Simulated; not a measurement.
# Ho2Co2Ge2H2, PBE: a self-consistent calculation at fixed positions

Program: an electronic-structure code (development build), plane waves with its own PAW datasets. The cell is a known structure type with other elements put in, at an estimated volume. It was generated, and needn't be a real material.

## Input

Lengths are in Å, energies in eV and positions fractional. Keys for the starting density, mixing and convergence are left out.

```yaml
crystal:
  lattice:
    - [3.96100771, 0.0, 0.0]
    - [0.0, 3.96100771, 0.0]
    - [0.0, 0.0, 7.68203718]
  atoms:
    - { symbol: Ho, position: [0.25, 0.25, 0.1507] }
    - { symbol: Ho, position: [0.75, 0.75, 0.8493] }
    - { symbol: Co, position: [0.75, 0.25, 0.5] }
    - { symbol: Co, position: [0.25, 0.75, 0.5] }
    - { symbol: Ge, position: [0.25, 0.25, 0.6605] }
    - { symbol: Ge, position: [0.75, 0.75, 0.3395] }
    - { symbol: H, position: [0.75, 0.25, 0.0] }
    - { symbol: H, position: [0.25, 0.75, 0.0] }
kpoints:
  mp_grid: { grid: [5, 5, 3], shift: [0.5, 0.5, 0.0] }
magnetization:
  spin_polarized: true
scf:
  occupations: { method: fermi_dirac }
hamiltonian:
  pseudopotentials: { kind: paw }
  xc: pbe
basis:
  ecutwfc: 420
```

## Result

- Free energy: -41517.6247 eV per cell, -5189.7031 eV per atom (its zero depends on the PAW datasets)
- Energy extrapolated to zero smearing: -41517.5036 eV per cell
- Valence electrons: 106
- k-points at the start of the run: 38 (the crystal's symmetry wasn't imposed)
- Spin: collinear
- Total spin moment of the cell: about 7.0 μB

Electrons near each atom are the smooth valence density's integral over a sphere (radii in Å: Ho 1.40, Co 1.39, Ge 1.40, H 0.66). The spheres may overlap, only waves up to 11 Å⁻¹ are summed, and the values aren't ionic charges. The spin moments are the program's own, from other spheres that don't overlap.

| Atom | Electrons | Spin moment, μB |
|---|---|---|
| Ho 1 | 18.85 | 3.50 |
| Ho 2 | 18.85 | 3.50 |
| Co 3 | 16.87 | -0.02 |
| Co 4 | 16.87 | -0.02 |
| Ge 5 | 13.30 | 0.00 |
| Ge 6 | 13.30 | 0.00 |
| H 7 | 0.68 | -0.01 |
| H 8 | 0.68 | -0.01 |

Long-wave Fourier components of the smooth valence density, as its integral over the cell times exp(-iG·r), in electrons:

| h k l | d, Å | Re | Im |
|---|---|---|---|
| 0 0 1 | 7.682 | -21.9 | 0.00 |
| 0 0 2 | 3.841 | 10.4 | 0.00 |
| 0 1 1 | 3.521 | -6.35 | 0.00 |
| 0 1 -1 | 3.521 | 6.35 | 0.00 |
| 1 0 1 | 3.521 | -6.34 | 0.00 |
| 1 0 -1 | 3.521 | 6.35 | 0.00 |
| 1 1 0 | 2.801 | -18.6 | 0.00 |
| 1 -1 0 | 2.801 | 18.6 | 0.00 |
| 0 1 2 | 2.757 | -40.7 | 0.01 |
| 0 1 -2 | 2.757 | 40.7 | -0.01 |
| 1 0 2 | 2.757 | -40.7 | 0.00 |
| 1 0 -2 | 2.757 | 40.7 | 0.00 |
| 1 1 1 | 2.631 | -26.9 | 0.00 |
| 1 1 -1 | 2.631 | -26.9 | 0.00 |

This state isn't known to be the ground state. An open f shell has many self-consistent states, and a run often ends in a higher one.
